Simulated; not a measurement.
# S4CdAl2CaAu2Ge2, PBE: a self-consistent calculation at fixed positions

Program: an electronic-structure code (development build), plane waves with its own PAW datasets. The cell is a stack of two films. It was generated, and needn't be a real material.

## Input

Lengths are in Å, energies in eV and positions fractional. Keys for the starting density, mixing and convergence are left out.

```yaml
crystal:
  lattice:
    - [4.899773, 0.014306, 0.004785]
    - [2.433516, -5.66491, 6.6e-05]
    - [0.009038, 0.00384, 9.259149]
  atoms:
    - { symbol: S, position: [0.00972, 0.419723, 0.273523] }
    - { symbol: S, position: [0.26596, 0.877447, 0.098286] }
    - { symbol: S, position: [0.380413, 0.702269, 0.559184] }
    - { symbol: S, position: [0.681805, 0.066946, 0.404478] }
    - { symbol: Cd, position: [0.068187, 0.757438, 0.326333] }
    - { symbol: Al, position: [0.36093, 0.148543, 0.197661] }
    - { symbol: Al, position: [0.646513, 0.541326, 0.032031] }
    - { symbol: Ca, position: [0.496611, 0.122761, 0.687517] }
    - { symbol: Au, position: [0.195847, 0.656485, 0.761697] }
    - { symbol: Au, position: [0.594433, 0.883625, 0.953833] }
    - { symbol: Ge, position: [0.827528, 0.469165, 0.807611] }
    - { symbol: Ge, position: [0.989702, 0.082989, 0.919098] }
kpoints:
  mp_grid: { grid: [4, 3, 2], shift: [0.0, 0.0, 0.0] }
magnetization:
  spin_polarized: false
scf:
  occupations: { method: fermi_dirac, width: 0.1054 }
  lower_state_search: "off"
hamiltonian:
  pseudopotentials: { kind: paw }
  xc: pbe
basis:
  ecutwfc: 420
```

## Result

- Free energy: -49641.0328 eV per cell, -4136.7527 eV per atom (its zero depends on the PAW datasets)
- Energy extrapolated to zero smearing: -49640.9561 eV per cell
- Valence electrons: 126
- k-points at the start of the run: 14
- Spin: not polarised

Electrons near each atom are the smooth valence density's integral over a sphere (radii in Å: S 1.32, Cd 1.40, Al 1.40, Ca 1.40, Au 1.40, Ge 1.40). The spheres may overlap, only waves up to 11 Å⁻¹ are summed, and the values aren't ionic charges.

| Atom | Electrons |
|---|---|
| S 1 | 5.58 |
| S 2 | 6.13 |
| S 3 | 5.50 |
| S 4 | 5.47 |
| Cd 5 | 19.11 |
| Al 6 | 2.74 |
| Al 7 | 2.75 |
| Ca 8 | 8.41 |
| Au 9 | 18.08 |
| Au 10 | 18.44 |
| Ge 11 | 13.18 |
| Ge 12 | 13.19 |

Long-wave Fourier components of the smooth valence density, as its integral over the cell times exp(-iG·r), in electrons:

| h k l | d, Å | Re | Im |
|---|---|---|---|
| 0 0 1 | 9.259 | 19.7 | 21.0 |
| 0 1 0 | 5.672 | 9.65 | 30.5 |
| 0 1 -1 | 4.838 | 7.82 | 7.69 |
| 0 1 1 | 4.835 | 17.4 | -8.78 |
| 0 0 2 | 4.630 | -17.4 | 33.8 |
| 1 0 0 | 4.508 | 14.4 | -5.03 |
| 1 1 0 | 4.489 | 4.83 | 9.27 |
| 1 0 1 | 4.056 | -5.37 | 0.66 |
| 1 0 -1 | 4.050 | 2.92 | 21.4 |
| 1 1 1 | 4.041 | 1.52 | -22.3 |
| 1 1 -1 | 4.037 | -16.5 | -21.6 |
| 0 1 -2 | 3.588 | 37.5 | -8.21 |
| 0 1 2 | 3.585 | 17.4 | -2.03 |
| 1 0 2 | 3.233 | -30.0 | 37.3 |

This state isn't known to be the ground state.
